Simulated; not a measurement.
# SrSb2Cd2, r2SCAN: a self-consistent calculation at fixed positions

Program: an electronic-structure code (development build), plane waves with its own PAW datasets. The cell is a known structure type with other elements put in, at an estimated volume. It was generated, and needn't be a real material.

## Input

Lengths are in Å, energies in eV and positions fractional. Keys for the starting density, mixing and convergence are left out.

```yaml
crystal:
  lattice:
    - [0.0, 4.894925, 0.0]
    - [4.894925, 0.0, 0.0]
    - [2.447463, 2.447463, -6.242103]
  atoms:
    - { symbol: Sr, position: [0.0, 0.0, 0.0] }
    - { symbol: Sb, position: [0.391, 0.391, 0.218] }
    - { symbol: Sb, position: [0.609, 0.609, 0.782] }
    - { symbol: Cd, position: [0.75, 0.25, 0.5] }
    - { symbol: Cd, position: [0.25, 0.75, 0.5] }
kpoints:
  mp_grid: { grid: [4, 4, 3], shift: [0.5, 0.5, 0.5] }
magnetization:
  spin_polarized: false
scf:
  occupations: { method: fermi_dirac }
  lower_state_search: "off"
hamiltonian:
  pseudopotentials: { kind: paw }
  xc: r2scan
basis:
  ecutwfc: 500
```

## Result

- Free energy: -33091.3638 eV per cell, -6618.2728 eV per atom (its zero depends on the PAW datasets)
- Energy extrapolated to zero smearing: -33091.3281 eV per cell
- Valence electrons: 80
- k-points at the start of the run: 16
- Spin: not polarised

Electrons near each atom are the smooth valence density's integral over a sphere (radii in Å: Sr 1.40, Sb 1.40, Cd 1.40). The spheres may overlap, only waves up to 11 Å⁻¹ are summed, and the values aren't ionic charges.

| Atom | Electrons |
|---|---|
| Sr 1 | 7.94 |
| Sb 2 | 13.18 |
| Sb 3 | 13.18 |
| Cd 4 | 18.69 |
| Cd 5 | 18.69 |

Long-wave Fourier components of the smooth valence density, as its integral over the cell times exp(-iG·r), in electrons:

| h k l | d, Å | Re | Im |
|---|---|---|---|
| 0 0 1 | 6.242 | -23.0 | 0.00 |
| 0 1 0 | 4.557 | -11.4 | 0.00 |
| 0 1 1 | 4.557 | -11.4 | 0.00 |
| 1 0 0 | 4.557 | -11.4 | 0.00 |
| 1 0 1 | 4.557 | -11.4 | 0.00 |
| 1 -1 0 | 3.461 | -4.26 | 0.00 |
| 1 1 1 | 3.461 | -4.28 | 0.00 |
| 0 1 -1 | 3.171 | 13.5 | 0.00 |
| 1 0 -1 | 3.171 | 13.5 | 0.00 |
| 0 1 2 | 3.171 | 13.5 | 0.00 |
| 1 0 2 | 3.171 | 13.5 | 0.00 |
| 0 0 2 | 3.121 | 15.4 | 0.00 |
| 1 -1 1 | 3.027 | 35.2 | 0.00 |
| 1 -1 -1 | 3.027 | 35.2 | 0.00 |

This state isn't known to be the ground state.
